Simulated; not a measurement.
# Os2LuSi2, HSE06: a self-consistent calculation at fixed positions

Program: an electronic-structure code (development build), plane waves with its own PAW datasets. The cell is strained, with displaced atoms. It was generated, and needn't be a real material.

## Input

Lengths are in Å, energies in eV and positions fractional. Keys for the starting density, mixing and convergence are left out.

```yaml
crystal:
  lattice:
    - [0.019063, 4.088372, -0.073099]
    - [4.128859, 0.019063, 0.022098]
    - [2.048285, 2.138651, -4.727428]
  atoms:
    - { symbol: Os, position: [0.698155, 0.232959, 0.560648], spin: 2.0 }
    - { symbol: Os, position: [0.265913, 0.695161, 0.530599], spin: 2.0 }
    - { symbol: Lu, position: [0.011669, 0.993183, 0.070479] }
    - { symbol: Si, position: [0.39773, 0.36824, 0.269305] }
    - { symbol: Si, position: [0.618964, 0.616633, 0.737293] }
kpoints:
  mp_grid: { grid: [3, 3, 2], shift: [0, 0, 0] }
magnetization:
  spin_polarized: true
scf:
  occupations: { method: fermi_dirac }
hamiltonian:
  pseudopotentials: { kind: paw }
  xc: hse06
basis:
  ecutwfc: 420
```

## Result

The hybrid ran on the mesh above. Its free energy and density were then corrected to a 5×5×4 mesh, by adding the change that a PBE run showed between the two meshes.

- Free energy: -38778.4687 eV per cell, -7755.6937 eV per atom (its zero depends on the PAW datasets)
- Valence electrons: 65
- k-points at the start of the run: 10
- Spin: collinear, with every site's spin moment under 0.01 μB

Electrons near each atom are the smooth valence density's integral over a sphere (radii in Å: Os 1.40, Lu 1.40, Si 1.40). The spheres may overlap, only waves up to 11 Å⁻¹ are summed, and the values aren't ionic charges.

| Atom | Electrons |
|---|---|
| Os 1 | 15.48 |
| Os 2 | 15.49 |
| Lu 3 | 22.88 |
| Si 4 | 4.13 |
| Si 5 | 4.95 |

Long-wave Fourier components of the smooth valence density, as its integral over the cell times exp(-iG·r), in electrons:

| h k l | d, Å | Re | Im |
|---|---|---|---|
| 0 0 1 | 4.699 | -5.72 | -1.82 |
| 1 0 1 | 3.798 | 17.4 | -9.89 |
| 0 1 0 | 3.795 | 14.1 | 0.11 |
| 0 1 1 | 3.765 | 20.2 | -7.89 |
| 1 0 0 | 3.699 | 11.7 | -1.79 |
| 1 1 1 | 2.918 | -0.79 | -8.68 |
| 1 -1 0 | 2.890 | 2.15 | -0.26 |
| 1 0 2 | 2.531 | 9.53 | -12.5 |
| 0 1 -1 | 2.509 | 14.7 | 7.40 |
| 1 -1 1 | 2.499 | 25.8 | -13.5 |
| 1 1 2 | 2.499 | 23.0 | -15.4 |
| 0 1 2 | 2.482 | 6.82 | -9.80 |
| 1 1 0 | 2.459 | 28.6 | 4.25 |
| 1 0 -1 | 2.444 | 18.7 | 7.07 |

This state isn't known to be the ground state.
